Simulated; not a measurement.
# Se4Y4F4, r2SCAN: a self-consistent calculation at fixed positions

Program: an electronic-structure code (development build), plane waves with its own PAW datasets. The cell matches entry 2107099 of the Crystallography Open Database, at 1.012 times its volume per atom.

## Input

Lengths are in Å, energies in eV and positions fractional. Keys for the starting density, mixing and convergence are left out.

```yaml
crystal:
  lattice:
    - [9.952169, 0.0, 0.0]
    - [0.0, 6.339588, 0.0]
    - [0.0, 0.0, 4.096535]
  atoms:
    - { symbol: Se, position: [0.4216, 0.2332, 0.25] }
    - { symbol: Se, position: [0.5784, 0.7668, 0.75] }
    - { symbol: Se, position: [0.9216, 0.2668, 0.25] }
    - { symbol: Se, position: [0.0784, 0.7332, 0.75] }
    - { symbol: "Y", position: [0.1647, 0.0328, 0.25] }
    - { symbol: "Y", position: [0.8353, 0.9672, 0.75] }
    - { symbol: "Y", position: [0.6647, 0.4672, 0.25] }
    - { symbol: "Y", position: [0.3353, 0.5328, 0.75] }
    - { symbol: F, position: [0.469, 0.096, 0.75] }
    - { symbol: F, position: [0.531, 0.904, 0.25] }
    - { symbol: F, position: [0.969, 0.404, 0.75] }
    - { symbol: F, position: [0.031, 0.596, 0.25] }
kpoints:
  mp_grid: { grid: [2, 3, 5], shift: [0.0, 0.0, 0.5] }
magnetization:
  spin_polarized: false
scf:
  occupations: { method: fermi_dirac, width: 0.0749 }
  lower_state_search: "off"
hamiltonian:
  pseudopotentials: { kind: paw }
  xc: r2scan
basis:
  ecutwfc: 500
```

## Result

- Free energy: -40593.6839 eV per cell, -3382.8070 eV per atom (its zero depends on the PAW datasets)
- Energy extrapolated to zero smearing: -40593.6773 eV per cell
- Valence electrons: 136
- k-points at the start of the run: 12
- Spin: not polarised

Electrons near each atom are the smooth valence density's integral over a sphere (radii in Å: Se 1.40, Y 1.40, F 0.96). The spheres may overlap, only waves up to 11 Å⁻¹ are summed, and the values aren't ionic charges.

| Atom | Electrons |
|---|---|
| Se 1 | 15.12 |
| Se 2 | 15.12 |
| Se 3 | 15.12 |
| Se 4 | 15.12 |
| Y 5 | 8.75 |
| Y 6 | 8.75 |
| Y 7 | 8.75 |
| Y 8 | 8.75 |
| F 9 | 6.71 |
| F 10 | 6.71 |
| F 11 | 6.71 |
| F 12 | 6.71 |

Long-wave Fourier components of the smooth valence density, as its integral over the cell times exp(-iG·r), in electrons:

| h k l | d, Å | Re | Im |
|---|---|---|---|
| 1 1 0 | 5.347 | -9.82 | 0.00 |
| 1 -1 0 | 5.347 | -9.82 | 0.00 |
| 2 0 0 | 4.976 | 39.6 | 0.00 |
| 2 1 0 | 3.914 | 42.8 | 0.00 |
| 2 -1 0 | 3.914 | -42.8 | 0.00 |
| 0 1 1 | 3.441 | -38.9 | 0.00 |
| 0 1 -1 | 3.441 | 38.9 | 0.00 |
| 1 1 1 | 3.252 | -17.5 | 0.00 |
| 1 1 -1 | 3.252 | 17.5 | 0.00 |
| 1 -1 1 | 3.252 | -17.5 | 0.00 |
| 1 -1 -1 | 3.252 | 17.5 | 0.00 |
| 0 2 0 | 3.170 | -15.6 | 0.00 |
| 2 0 1 | 3.163 | 9.71 | 0.00 |
| 2 0 -1 | 3.163 | -9.71 | 0.00 |

This state isn't known to be the ground state.
